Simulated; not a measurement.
# Ti6Si2B, PBE: a self-consistent calculation at fixed positions

Program: an electronic-structure code (development build), plane waves with its own PAW datasets. The cell is a crystal's, with a point defect. It was generated, and needn't be a real material.

## Input

Lengths are in Å, energies in eV and positions fractional. Keys for the starting density, mixing and convergence are left out.

```yaml
crystal:
  lattice:
    - [3.465725, 6.016582, 0.098271]
    - [-3.45259, 6.008998, -0.059401]
    - [0.077375, 0.011013, 3.457717]
  atoms:
    - { symbol: Ti, position: [0.334515, 0.344497, 0.500532] }
    - { symbol: Si, position: [0.627206, 0.683228, 0.482263] }
    - { symbol: Si, position: [0.605613, 0.402423, 0.987865] }
    - { symbol: Ti, position: [0.39825, 0.990157, 0.002963] }
    - { symbol: Ti, position: [0.009022, 0.600115, 0.00683] }
    - { symbol: Ti, position: [0.245972, 0.740932, 0.49536] }
    - { symbol: Ti, position: [0.761195, 0.007139, 0.490848] }
    - { symbol: Ti, position: [0.997182, 0.264784, 0.504543] }
    - { symbol: B, position: [0.010413, 0.996782, 0.975496] }
kpoints:
  mp_grid: { grid: [3, 3, 5], shift: [0.5, 0.0, 0.5] }
magnetization:
  spin_polarized: false
scf:
  occupations: { method: fermi_dirac }
  lower_state_search: "off"
hamiltonian:
  pseudopotentials: { kind: paw }
  xc: pbe
basis:
  ecutwfc: 420
```

## Result

- Free energy: -16426.8122 eV per cell, -1825.2014 eV per atom (its zero depends on the PAW datasets)
- Energy extrapolated to zero smearing: -16426.6479 eV per cell
- Valence electrons: 83
- k-points at the start of the run: 23
- Spin: not polarised

Electrons near each atom are the smooth valence density's integral over a sphere (radii in Å: Ti 1.40, Si 1.40, B 1.15). The spheres may overlap, only waves up to 11 Å⁻¹ are summed, and the values aren't ionic charges.

| Atom | Electrons |
|---|---|
| Ti 1 | 11.19 |
| Si 2 | 3.52 |
| Si 3 | 3.24 |
| Ti 4 | 10.89 |
| Ti 5 | 10.88 |
| Ti 6 | 11.11 |
| Ti 7 | 10.88 |
| Ti 8 | 10.89 |
| B 9 | 2.68 |

Long-wave Fourier components of the smooth valence density, as its integral over the cell times exp(-iG·r), in electrons:

| h k l | d, Å | Re | Im |
|---|---|---|---|
| 1 1 0 | 6.013 | -5.40 | 7.08 |
| 1 0 0 | 5.998 | 6.33 | -11.9 |
| 0 1 0 | 5.988 | 3.92 | -1.21 |
| 2 1 0 | 3.471 | -1.57 | -0.47 |
| 1 2 0 | 3.465 | -1.55 | 1.94 |
| 1 -1 0 | 3.457 | -10.7 | 7.08 |
| 0 0 1 | 3.455 | -14.7 | -0.72 |
| 1 0 1 | 3.050 | -1.40 | 1.53 |
| 0 1 -1 | 3.040 | -0.51 | 9.65 |
| 2 2 0 | 3.006 | -7.33 | -1.17 |
| 1 1 1 | 3.004 | -12.1 | -5.94 |
| 2 0 0 | 2.999 | 0.23 | 11.1 |
| 0 2 0 | 2.994 | 0.60 | 0.92 |
| 1 1 -1 | 2.987 | -13.3 | -6.77 |

This state isn't known to be the ground state.
